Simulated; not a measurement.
# O10Li10Bi2, r2SCAN: a self-consistent calculation at fixed positions

Program: an electronic-structure code (development build), plane waves with its own PAW datasets. The cell is disordered. It was generated, and needn't be a real material.

## Input

Lengths are in Å, energies in eV and positions fractional. Keys for the starting density, mixing and convergence are left out.

```yaml
crystal:
  lattice:
    - [5.433061, -0.776285, 0.594827]
    - [0.520278, 5.464328, 0.691364]
    - [-1.030545, 0.013913, 7.649062]
  atoms:
    - { symbol: O, position: [0.073129, 0.582616, 0.786352] }
    - { symbol: O, position: [0.11546, 0.999527, 0.233295] }
    - { symbol: O, position: [0.78514, 0.588394, 0.790741] }
    - { symbol: O, position: [0.872725, 0.353404, 0.416105] }
    - { symbol: Li, position: [0.530136, 0.214783, 0.903035] }
    - { symbol: Li, position: [0.228254, 0.413509, 0.067839] }
    - { symbol: Bi, position: [0.986816, 0.197867, 0.838341] }
    - { symbol: Bi, position: [0.212638, 0.441863, 0.556061] }
    - { symbol: Li, position: [0.400196, 0.832418, 0.392526] }
    - { symbol: Li, position: [0.532447, 0.451632, 0.295335] }
    - { symbol: O, position: [0.849105, 0.708108, 0.588465] }
    - { symbol: O, position: [0.288209, 0.062411, 0.644105] }
    - { symbol: Li, position: [0.655979, 0.989704, 0.662273] }
    - { symbol: Li, position: [0.958497, 0.76295, 0.010403] }
    - { symbol: Li, position: [0.473928, 0.823826, 0.083366] }
    - { symbol: Li, position: [0.876558, 0.727101, 0.323812] }
    - { symbol: O, position: [0.153995, 0.869125, 0.789806] }
    - { symbol: O, position: [0.212931, 0.240604, 0.327608] }
    - { symbol: O, position: [0.44556, 0.167585, 0.470269] }
    - { symbol: O, position: [0.133017, 0.823436, 0.577722] }
    - { symbol: Li, position: [0.828219, 0.223474, 0.150513] }
    - { symbol: Li, position: [0.43312, 0.637248, 0.810905] }
kpoints:
  mp_grid: { grid: [3, 4, 3], shift: [0.5, 0.0, 0.0] }
magnetization:
  spin_polarized: false
scf:
  occupations: { method: methfessel_paxton, width: 0.0174 }
  lower_state_search: "off"
hamiltonian:
  pseudopotentials: { kind: paw }
  xc: r2scan
basis:
  ecutwfc: 500
```

## Result

- Free energy: -32524.1645 eV per cell, -1478.3711 eV per atom (its zero depends on the PAW datasets)
- Energy extrapolated to zero smearing: -32524.1645 eV per cell
- Valence electrons: 120
- k-points at the start of the run: 19
- Spin: not polarised

Electrons near each atom are the smooth valence density's integral over a sphere (radii in Å: O 0.95, Li 1.40, Bi 1.40). The spheres may overlap, only waves up to 11 Å⁻¹ are summed, and the values aren't ionic charges.

| Atom | Electrons |
|---|---|
| O 1 | 5.83 |
| O 2 | 5.53 |
| O 3 | 5.61 |
| O 4 | 5.57 |
| Li 5 | 2.83 |
| Li 6 | 2.98 |
| Bi 7 | 13.28 |
| Bi 8 | 13.23 |
| Li 9 | 3.20 |
| Li 10 | 3.23 |
| O 11 | 5.56 |
| O 12 | 5.73 |
| Li 13 | 3.20 |
| Li 14 | 2.98 |
| Li 15 | 2.68 |
| Li 16 | 3.14 |
| O 17 | 5.76 |
| O 18 | 5.55 |
| O 19 | 5.67 |
| O 20 | 5.70 |
| Li 21 | 2.96 |
| Li 22 | 3.40 |

Long-wave Fourier components of the smooth valence density, as the integral over the cell of the density times exp(-iG·r), in electrons:

| h k l | d, Å | Re | Im |
|---|---|---|---|
| 0 0 1 | 7.667 | -20.7 | 22.8 |
| 1 0 0 | 5.516 | 26.5 | -21.5 |
| 0 1 0 | 5.494 | -2.24 | -8.42 |
| 0 1 1 | 4.724 | -3.23 | -1.76 |
| 1 0 -1 | 4.524 | 0.38 | -0.54 |
| 1 0 1 | 4.433 | 4.59 | 24.2 |
| 0 1 -1 | 4.246 | 13.2 | 5.31 |
| 1 -1 0 | 3.953 | 2.80 | -7.27 |
| 1 1 0 | 3.835 | -8.34 | -5.27 |
| 0 0 2 | 3.833 | -6.95 | 6.38 |
| 1 -1 -1 | 3.660 | -0.02 | 14.5 |
| 1 1 1 | 3.521 | 11.2 | -10.2 |
| 1 -1 1 | 3.384 | 2.37 | 1.36 |
| 1 1 -1 | 3.346 | 15.7 | -4.94 |

This state isn't known to be the ground state.
